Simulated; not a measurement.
# Ag2O4Al2, r2SCAN: a self-consistent calculation at fixed positions

Program: an electronic-structure code (development build), plane waves with its own PAW datasets. The cell is a crystal's, with a point defect. It was generated, and needn't be a real material.

## Input

Lengths are in Å, energies in eV and positions fractional. Keys for the starting density, mixing and convergence are left out.

```yaml
crystal:
  lattice:
    - [2.994296, 0.013766, -0.007817]
    - [-1.485227, 2.600322, -0.020054]
    - [-0.032982, -0.116746, 12.68813]
  atoms:
    - { symbol: Ag, position: [0.346329, 0.634481, 0.259749] }
    - { symbol: Ag, position: [0.668334, 0.381737, 0.756051] }
    - { symbol: O, position: [0.313985, 0.614568, 0.07592] }
    - { symbol: Al, position: [0.636031, 0.294653, 0.588485] }
    - { symbol: O, position: [0.323787, 0.66166, 0.418101] }
    - { symbol: O, position: [0.685729, 0.351212, 0.921164] }
    - { symbol: O, position: [0.997023, 0.020277, 0.988638] }
    - { symbol: Al, position: [0.98995, 0.993877, 0.499584] }
kpoints:
  mp_grid: { grid: [7, 7, 2], shift: [0.0, 0.0, 0.0] }
magnetization:
  spin_polarized: false
scf:
  occupations: { method: fermi_dirac, width: 0.0565 }
  lower_state_search: "off"
hamiltonian:
  pseudopotentials: { kind: paw }
  xc: r2scan
basis:
  ecutwfc: 500
```

## Result

- Free energy: -18543.9149 eV per cell, -2317.9894 eV per atom (its zero depends on the PAW datasets)
- Energy extrapolated to zero smearing: -18543.9009 eV per cell
- Valence electrons: 68
- k-points at the start of the run: 50
- Spin: not polarised

Electrons near each atom are the smooth valence density's integral over a sphere (radii in Å: Ag 1.40, O 0.95, Al 1.40). The spheres may overlap, only waves up to 11 Å⁻¹ are summed, and the values aren't ionic charges.

| Atom | Electrons |
|---|---|
| Ag 1 | 18.08 |
| Ag 2 | 18.29 |
| O 3 | 5.26 |
| Al 4 | 3.37 |
| O 5 | 5.78 |
| O 6 | 5.35 |
| O 7 | 5.11 |
| Al 8 | 3.41 |

Long-wave Fourier components of the smooth valence density, as the integral over the cell of the density times exp(-iG·r), in electrons:

| h k l | d, Å | Re | Im |
|---|---|---|---|
| 0 0 1 | 12.686 | 5.69 | -0.93 |
| 0 0 2 | 6.343 | -16.3 | 7.09 |
| 0 0 3 | 4.229 | 5.80 | -2.86 |
| 0 0 4 | 3.172 | 24.6 | -0.69 |
| 0 1 0 | 2.607 | -19.2 | 2.98 |
| 1 0 0 | 2.607 | -13.0 | -2.79 |
| 1 -1 0 | 2.586 | -6.70 | 3.98 |
| 0 1 -1 | 2.563 | -19.3 | -5.19 |
| 1 0 -1 | 2.560 | 26.5 | 1.97 |
| 1 0 1 | 2.546 | -21.0 | 5.83 |
| 0 1 1 | 2.544 | 21.0 | -3.65 |
| 0 0 5 | 2.537 | -0.59 | -0.55 |
| 1 -1 1 | 2.537 | 28.9 | -2.08 |
| 1 -1 -1 | 2.532 | -23.5 | -4.02 |

This state isn't known to be the ground state.
